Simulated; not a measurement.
# B2Cl2, PBEsol: a self-consistent calculation at fixed positions

Program: an electronic-structure code (development build), plane waves with its own PAW datasets. The cell is a known structure type with other elements put in, then strained and with its atoms displaced. It was generated, and needn't be a real material.

## Input

Lengths are in Å, energies in eV and positions fractional. Keys for the starting density, mixing and convergence are left out.

```yaml
crystal:
  lattice:
    - [3.288088, -0.0052, 0.00665]
    - [-0.0052, 3.257522, 0.005861]
    - [0.011849, 0.010442, 6.022825]
  atoms:
    - { symbol: B, position: [0.003228, 0.483562, 0.140816] }
    - { symbol: B, position: [0.489163, 0.988813, 0.863028] }
    - { symbol: Cl, position: [0.99887, 0.48766, 0.694265] }
    - { symbol: Cl, position: [0.489351, 0.994395, 0.300702] }
kpoints:
  mp_grid: { grid: [6, 6, 3], shift: [0.5, 0.5, 0.5] }
magnetization:
  spin_polarized: false
scf:
  occupations: { method: gaussian, width: 0.0743 }
  lower_state_search: "off"
hamiltonian:
  pseudopotentials: { kind: paw }
  xc: pbesol
basis:
  ecutwfc: 420
```

## Result

- Free energy: -2420.2212 eV per cell, -605.0553 eV per atom (its zero depends on the PAW datasets)
- Energy extrapolated to zero smearing: -2420.2205 eV per cell
- Valence electrons: 20
- k-points at the start of the run: 54
- Spin: not polarised

Electrons near each atom are the smooth valence density's integral over a sphere (radii in Å: B 1.15, Cl 1.28). The spheres may overlap, only waves up to 11 Å⁻¹ are summed, and the values aren't ionic charges.

| Atom | Electrons |
|---|---|
| B 1 | 2.00 |
| B 2 | 1.99 |
| Cl 3 | 6.11 |
| Cl 4 | 6.12 |

Long-wave Fourier components of the smooth valence density, as its integral over the cell times exp(-iG·r), in electrons:

| h k l | d, Å | Re | Im |
|---|---|---|---|
| 0 0 1 | 6.023 | -0.85 | -0.09 |
| 1 0 0 | 3.288 | 0.02 | -0.34 |
| 0 1 0 | 3.257 | 0.01 | -0.20 |
| 0 0 2 | 3.011 | -5.75 | -0.17 |
| 1 0 1 | 2.891 | -0.31 | 4.60 |
| 1 0 -1 | 2.881 | 0.07 | -4.56 |
| 0 1 1 | 2.869 | 0.32 | -4.50 |
| 0 1 -1 | 2.861 | -0.10 | 4.57 |
| 1 -1 0 | 2.318 | -5.49 | 0.15 |
| 1 1 0 | 2.310 | -5.43 | -0.53 |
| 1 0 2 | 2.225 | 0.16 | -3.33 |
| 1 0 -2 | 2.216 | -0.07 | 3.49 |
| 0 1 2 | 2.215 | -0.27 | 3.45 |
| 0 1 -2 | 2.207 | 0.16 | -3.28 |

This state isn't known to be the ground state.
